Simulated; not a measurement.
# CsPdRb2F6, r2SCAN: a self-consistent calculation at fixed positions

Program: an electronic-structure code (development build), plane waves with its own PAW datasets. The cell is a known structure type with other elements put in, at an estimated volume. It was generated, and needn't be a real material.

## Input

Lengths are in Å, energies in eV and positions fractional. Keys for the starting density, mixing and convergence are left out.

```yaml
crystal:
  lattice:
    - [0.0, 4.393084, 4.393084]
    - [4.393084, 0.0, 4.393084]
    - [4.393084, 4.393084, 0.0]
  atoms:
    - { symbol: Cs, position: [0.5, 0.5, 0.5] }
    - { symbol: Pd, position: [0.0, 0.0, 0.0] }
    - { symbol: Rb, position: [0.25, 0.25, 0.25] }
    - { symbol: Rb, position: [0.75, 0.75, 0.75] }
    - { symbol: F, position: [0.766, 0.234, 0.234] }
    - { symbol: F, position: [0.234, 0.766, 0.234] }
    - { symbol: F, position: [0.234, 0.766, 0.766] }
    - { symbol: F, position: [0.766, 0.234, 0.766] }
    - { symbol: F, position: [0.234, 0.234, 0.766] }
    - { symbol: F, position: [0.766, 0.766, 0.234] }
kpoints:
  mp_grid: { grid: [4, 4, 4], shift: [0.0, 0.0, 0.0] }
magnetization:
  spin_polarized: false
scf:
  occupations: { method: gaussian, width: 0.0529 }
  lower_state_search: "off"
hamiltonian:
  pseudopotentials: { kind: paw }
  xc: r2scan
basis:
  ecutwfc: 500
```

## Result

- Free energy: -24089.7364 eV per cell, -2408.9736 eV per atom (its zero depends on the PAW datasets)
- Energy extrapolated to zero smearing: -24089.7322 eV per cell
- Valence electrons: 87
- k-points at the start of the run: 8
- Spin: not polarised

Electrons near each atom are the smooth valence density's integral over a sphere (radii in Å: Cs 1.40, Pd 1.40, Rb 1.40, F 0.96). The spheres may overlap, only waves up to 11 Å⁻¹ are summed, and the values aren't ionic charges.

| Atom | Electrons |
|---|---|
| Cs 1 | 6.98 |
| Pd 2 | 17.37 |
| Rb 3 | 7.45 |
| Rb 4 | 7.45 |
| F 5 | 6.73 |
| F 6 | 6.73 |
| F 7 | 6.73 |
| F 8 | 6.73 |
| F 9 | 6.73 |
| F 10 | 6.73 |

Long-wave Fourier components of the smooth valence density, as its integral over the cell times exp(-iG·r), in electrons:

| h k l | d, Å | Re | Im |
|---|---|---|---|
| 0 0 1 | 5.073 | 13.0 | 0.00 |
| 0 1 0 | 5.073 | 13.0 | 0.00 |
| 1 0 0 | 5.073 | 13.0 | 0.00 |
| 1 1 1 | 5.073 | 13.0 | 0.00 |
| 0 1 1 | 4.393 | 20.5 | 0.00 |
| 1 0 1 | 4.393 | 20.5 | 0.00 |
| 1 1 0 | 4.393 | 20.5 | 0.00 |
| 0 1 -1 | 3.106 | 12.9 | 0.00 |
| 1 0 -1 | 3.106 | 12.9 | 0.00 |
| 1 1 2 | 3.106 | 12.9 | 0.00 |
| 1 2 1 | 3.106 | 12.9 | 0.00 |
| 1 -1 0 | 3.106 | 12.9 | 0.00 |
| 2 1 1 | 3.106 | 12.9 | 0.00 |
| 0 1 2 | 2.649 | 7.11 | 0.00 |

This state isn't known to be the ground state.
